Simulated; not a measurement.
# AsCH3, B3LYP: a self-consistent calculation at fixed positions

Program: an electronic-structure code (development build), plane waves with its own PAW datasets. The system is an isolated atom, molecule or cluster in a periodic box.

## Input

Lengths are in Å, energies in eV and positions fractional. Keys for the starting density, mixing and convergence are left out.

```yaml
crystal:
  lattice:
    - [11.080548, 0.0, 0.0]
    - [0.0, 12.07473, 0.0]
    - [0.0, 0.0, 11.694917]
  atoms:
    - { symbol: As, position: [0.50728405, 0.413090969, 0.497886594] }
    - { symbol: C, position: [0.474412489, 0.546657, 0.527255271] }
    - { symbol: H, position: [0.580752675, 0.384728281, 0.397223021] }
    - { symbol: H, position: [0.502472153, 0.615271719, 0.475822554] }
    - { symbol: H, position: [0.419247325, 0.567155468, 0.602776979] }
kpoints:
  mp_grid: { grid: [1, 1, 1], shift: [0, 0, 0] }
magnetization:
  spin_polarized: false
scf:
  occupations: { method: fermi_dirac }
hamiltonian:
  pseudopotentials: { kind: paw }
  xc: b3lyp
basis:
  ecutwfc: 420
```

## Result

- Free energy: -5164.2660 eV per cell, -1032.8532 eV per atom (its zero depends on the PAW datasets)
- Valence electrons: 22
- k-points at the start of the run: 1
- Spin: not polarised

Electrons near each atom are the smooth valence density's integral over a sphere (radii in Å: As 1.40, C 1.06, H 0.66). The spheres may overlap, only waves up to 11 Å⁻¹ are summed, and the values aren't ionic charges.

| Atom | Electrons |
|---|---|
| As 1 | 14.66 |
| C 2 | 4.37 |
| H 3 | 0.74 |
| H 4 | 0.90 |
| H 5 | 0.85 |

Long-wave Fourier components of the smooth valence density, as its integral over the cell times exp(-iG·r), in electrons:

| h k l | d, Å | Re | Im |
|---|---|---|---|
| 0 1 0 | 12.075 | -18.5 | -6.11 |
| 0 0 1 | 11.695 | -20.8 | 0.36 |
| 1 0 0 | 11.081 | -20.9 | 0.05 |
| 0 1 1 | 8.401 | 16.8 | 5.45 |
| 0 1 -1 | 8.401 | 18.2 | 6.32 |
| 1 1 0 | 8.164 | 18.5 | 5.96 |
| 1 -1 0 | 8.164 | 16.6 | -5.81 |
| 1 0 1 | 8.044 | 20.5 | -0.38 |
| 1 0 -1 | 8.044 | 19.2 | 0.32 |
| 1 1 1 | 6.694 | -17.4 | -5.41 |
| 1 1 -1 | 6.694 | -17.6 | -6.09 |
| 1 -1 1 | 6.694 | -17.0 | 6.09 |
| 1 -1 -1 | 6.694 | -14.7 | 5.13 |
| 0 2 0 | 6.037 | 9.86 | 9.29 |

This state isn't known to be the ground state.
